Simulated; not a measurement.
# Pd6Se4Cs2, r2SCAN: a self-consistent calculation at fixed positions

Program: an electronic-structure code (development build), plane waves with its own PAW datasets. The cell is a known structure type with other elements put in, then strained and with its atoms displaced. It was generated, and needn't be a real material.

## Input

Lengths are in Å, energies in eV and positions fractional. Keys for the starting density, mixing and convergence are left out.

```yaml
crystal:
  lattice:
    - [-0.041499, 4.175688, -0.026032]
    - [8.41471, -2.166257, 0.004634]
    - [3.626965, 0.014003, -7.494368]
  atoms:
    - { symbol: Pd, position: [0.067194, 0.109228, 0.608968] }
    - { symbol: Pd, position: [0.965115, 0.878944, 0.4104] }
    - { symbol: Se, position: [0.541711, 0.036349, 0.772974] }
    - { symbol: Se, position: [0.490564, 0.958227, 0.225056] }
    - { symbol: Pd, position: [0.585388, 0.185949, 0.351917] }
    - { symbol: Pd, position: [0.40244, 0.822205, 0.646377] }
    - { symbol: Pd, position: [0.707221, 0.368631, 0.566371] }
    - { symbol: Pd, position: [0.314238, 0.621894, 0.447362] }
    - { symbol: Se, position: [0.204465, 0.395606, 0.307095] }
    - { symbol: Se, position: [0.805828, 0.602615, 0.691953] }
    - { symbol: Cs, position: [0.126479, 0.270079, 0.954078] }
    - { symbol: Cs, position: [0.864162, 0.73268, 0.046164] }
kpoints:
  mp_grid: { grid: [5, 3, 3], shift: [0.0, 0.0, 0.0] }
magnetization:
  spin_polarized: false
scf:
  occupations: { method: fermi_dirac }
  lower_state_search: "off"
hamiltonian:
  pseudopotentials: { kind: paw }
  xc: r2scan
basis:
  ecutwfc: 500
```

## Result

- Free energy: -75203.9983 eV per cell, -6266.9999 eV per atom (its zero depends on the PAW datasets)
- Energy extrapolated to zero smearing: -75203.8234 eV per cell
- Valence electrons: 190
- k-points at the start of the run: 23
- Spin: not polarised

Electrons near each atom are the smooth valence density's integral over a sphere (radii in Å: Pd 1.40, Se 1.40, Cs 1.40). The spheres may overlap, only waves up to 11 Å⁻¹ are summed, and the values aren't ionic charges.

| Atom | Electrons |
|---|---|
| Pd 1 | 17.42 |
| Pd 2 | 17.42 |
| Se 3 | 15.31 |
| Se 4 | 15.18 |
| Pd 5 | 17.27 |
| Pd 6 | 17.32 |
| Pd 7 | 17.26 |
| Pd 8 | 17.25 |
| Se 9 | 15.05 |
| Se 10 | 15.10 |
| Cs 11 | 6.73 |
| Cs 12 | 6.73 |

Long-wave Fourier components of the smooth valence density, as its integral over the cell times exp(-iG·r), in electrons:

| h k l | d, Å | Re | Im |
|---|---|---|---|
| 0 1 0 | 7.551 | 19.0 | 0.25 |
| 0 0 1 | 7.490 | -70.1 | 2.85 |
| 0 1 1 | 7.085 | -3.98 | 0.59 |
| 0 1 -1 | 4.436 | 12.1 | -2.37 |
| 0 2 1 | 4.185 | 24.2 | 1.38 |
| 0 1 2 | 4.154 | -9.78 | 1.83 |
| 1 -1 0 | 4.048 | -21.2 | -0.95 |
| 1 0 0 | 4.000 | -16.8 | -0.52 |
| 0 2 0 | 3.775 | 4.99 | 2.11 |
| 0 0 2 | 3.745 | -14.1 | -3.24 |
| 1 0 1 | 3.732 | -16.0 | 5.45 |
| 1 -1 -1 | 3.728 | -9.45 | 4.42 |
| 0 2 2 | 3.542 | -26.6 | -1.30 |
| 1 -1 1 | 3.415 | 15.7 | 2.12 |

This state isn't known to be the ground state.
